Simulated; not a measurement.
# Al2O4H2Ru2Zn6, PBE: a self-consistent calculation at fixed positions

Program: an electronic-structure code (development build), plane waves with its own PAW datasets. The cell is a stack of two films. It was generated, and needn't be a real material.

## Input

Lengths are in Å, energies in eV and positions fractional. Keys for the starting density, mixing and convergence are left out.

```yaml
crystal:
  lattice:
    - [3.74187, -0.116931, -0.031917]
    - [-0.103904, 3.39482, 0.035431]
    - [-0.126557, 0.158102, 14.971094]
  atoms:
    - { symbol: Al, position: [0.397009, 0.767204, 0.317443] }
    - { symbol: Al, position: [0.910739, 0.265753, 0.222093] }
    - { symbol: O, position: [0.415672, 0.277436, 0.241055] }
    - { symbol: O, position: [0.918427, 0.765574, 0.29819] }
    - { symbol: O, position: [0.412963, 0.763876, 0.037822] }
    - { symbol: O, position: [0.910076, 0.752456, 0.152544] }
    - { symbol: H, position: [0.270986, 0.771514, 0.079959] }
    - { symbol: H, position: [0.77084, 0.762886, 0.109378] }
    - { symbol: Ru, position: [0.995593, 0.011578, 0.903506] }
    - { symbol: Ru, position: [0.496839, 0.508413, 0.586599] }
    - { symbol: Zn, position: [0.004473, 0.518829, 0.444792] }
    - { symbol: Zn, position: [0.488401, 0.021015, 0.446272] }
    - { symbol: Zn, position: [0.498131, 0.008266, 0.745034] }
    - { symbol: Zn, position: [0.996069, 0.502909, 0.744841] }
    - { symbol: Zn, position: [0.49659, 0.506983, 0.889385] }
    - { symbol: Zn, position: [0.994123, 0.011979, 0.598478] }
kpoints:
  mp_grid: { grid: [5, 5, 2], shift: [0.0, 0.0, 0.5] }
magnetization:
  spin_polarized: false
scf:
  occupations: { method: fermi_dirac }
  lower_state_search: "off"
hamiltonian:
  pseudopotentials: { kind: paw }
  xc: pbe
basis:
  ecutwfc: 420
```

## Result

- Free energy: -35046.4681 eV per cell, -2190.4043 eV per atom (its zero depends on the PAW datasets)
- Energy extrapolated to zero smearing: -35046.3586 eV per cell
- Valence electrons: 136
- k-points at the start of the run: 25
- Spin: not polarised

Electrons near each atom are the smooth valence density's integral over a sphere (radii in Å: Al 1.40, O 0.95, H 0.66, Ru 1.40, Zn 1.40). The spheres may overlap, only waves up to 11 Å⁻¹ are summed, and the values aren't ionic charges.

| Atom | Electrons |
|---|---|
| Al 1 | 3.28 |
| Al 2 | 3.19 |
| O 3 | 5.82 |
| O 4 | 5.85 |
| O 5 | 5.87 |
| O 6 | 6.08 |
| H 7 | 1.50 |
| H 8 | 1.54 |
| Ru 9 | 14.88 |
| Ru 10 | 15.13 |
| Zn 11 | 11.46 |
| Zn 12 | 11.76 |
| Zn 13 | 11.39 |
| Zn 14 | 11.38 |
| Zn 15 | 11.47 |
| Zn 16 | 11.58 |

Long-wave Fourier components of the smooth valence density, as its integral over the cell times exp(-iG·r), in electrons:

| h k l | d, Å | Re | Im |
|---|---|---|---|
| 0 0 1 | 14.967 | -15.3 | 22.8 |
| 0 0 2 | 7.484 | 2.55 | 7.72 |
| 0 0 3 | 4.989 | -10.7 | 10.4 |
| 0 0 4 | 3.742 | -3.78 | 10.5 |
| 1 0 0 | 3.736 | -0.20 | -0.79 |
| 1 0 -1 | 3.639 | 0.50 | 1.61 |
| 1 0 1 | 3.611 | 2.09 | -3.07 |
| 0 1 0 | 3.389 | 0.21 | 10.0 |
| 1 0 -2 | 3.364 | -5.53 | -6.23 |
| 1 0 2 | 3.321 | -3.84 | -1.23 |
| 0 1 1 | 3.320 | 9.94 | 6.28 |
| 0 1 -1 | 3.291 | -2.39 | 5.97 |
| 0 1 2 | 3.111 | 4.93 | 5.46 |
| 0 1 -2 | 3.064 | -3.09 | 2.18 |

This state isn't known to be the ground state.
